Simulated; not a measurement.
# Ba3Cr2O8, PBE: a self-consistent calculation at fixed positions

Program: an electronic-structure code (development build), plane waves with its own PAW datasets. The cell is disordered. It was generated, and needn't be a real material.

## Input

Lengths are in Å, energies in eV and positions fractional. Keys for the starting density, mixing and convergence are left out.

```yaml
crystal:
  lattice:
    - [5.983234, -0.59679, 0.11884]
    - [0.257751, 5.774783, -0.562891]
    - [-0.248835, 0.313035, 6.626127]
  atoms:
    - { symbol: Ba, position: [0.669193, 0.292439, 0.216381] }
    - { symbol: Ba, position: [0.037762, 0.807264, 0.128367] }
    - { symbol: Ba, position: [0.812821, 0.737624, 0.615164] }
    - { symbol: Cr, position: [0.442348, 0.956772, 0.874644] }
    - { symbol: Cr, position: [0.159134, 0.375392, 0.450569] }
    - { symbol: O, position: [0.407393, 0.380684, 0.871911] }
    - { symbol: O, position: [0.50398, 0.366019, 0.595044] }
    - { symbol: O, position: [0.424782, 0.646041, 0.364652] }
    - { symbol: O, position: [0.759965, 0.168011, 0.837306] }
    - { symbol: O, position: [0.782612, 0.205792, 0.588122] }
    - { symbol: O, position: [0.596412, 0.622548, 0.952569] }
    - { symbol: O, position: [0.31197, 0.710604, 0.622514] }
    - { symbol: O, position: [0.013371, 0.341879, 0.813178] }
kpoints:
  mp_grid: { grid: [3, 3, 3], shift: [0.5, 0.0, 0.5] }
magnetization:
  spin_polarized: false
scf:
  occupations: { method: fermi_dirac }
  lower_state_search: "off"
hamiltonian:
  pseudopotentials: { kind: paw }
  xc: pbe
basis:
  ecutwfc: 420
```

## Result

- Free energy: -29121.9355 eV per cell, -2240.1489 eV per atom (its zero depends on the PAW datasets)
- Energy extrapolated to zero smearing: -29121.6058 eV per cell
- Valence electrons: 106
- k-points at the start of the run: 14
- Spin: not polarised

Electrons near each atom are the smooth valence density's integral over a sphere (radii in Å: Ba 1.40, Cr 1.40, O 0.95). The spheres may overlap, only waves up to 11 Å⁻¹ are summed, and the values aren't ionic charges.

| Atom | Electrons |
|---|---|
| Ba 1 | 7.44 |
| Ba 2 | 7.37 |
| Ba 3 | 7.42 |
| Cr 4 | 12.89 |
| Cr 5 | 12.81 |
| O 6 | 5.28 |
| O 7 | 5.36 |
| O 8 | 5.41 |
| O 9 | 5.44 |
| O 10 | 5.43 |
| O 11 | 5.43 |
| O 12 | 5.38 |
| O 13 | 5.33 |

Long-wave Fourier components of the smooth valence density, as its integral over the cell times exp(-iG·r), in electrons:

| h k l | d, Å | Re | Im |
|---|---|---|---|
| 0 0 1 | 6.627 | -4.79 | 18.8 |
| 1 0 0 | 6.003 | -13.6 | -0.42 |
| 0 1 0 | 5.790 | -12.3 | -7.50 |
| 1 0 -1 | 4.506 | -5.03 | 15.0 |
| 0 1 -1 | 4.479 | 11.8 | -0.04 |
| 1 0 1 | 4.394 | -12.4 | -2.27 |
| 1 -1 0 | 4.293 | -8.23 | 12.0 |
| 0 1 1 | 4.251 | 19.0 | 11.8 |
| 1 1 0 | 4.052 | 5.22 | 2.17 |
| 1 -1 1 | 3.638 | -9.18 | -20.3 |
| 1 -1 -1 | 3.569 | 0.19 | -6.21 |
| 1 1 -1 | 3.543 | -5.06 | -2.45 |
| 1 1 1 | 3.377 | 2.79 | -12.5 |
| 0 0 2 | 3.314 | 6.49 | 12.2 |

This state isn't known to be the ground state.
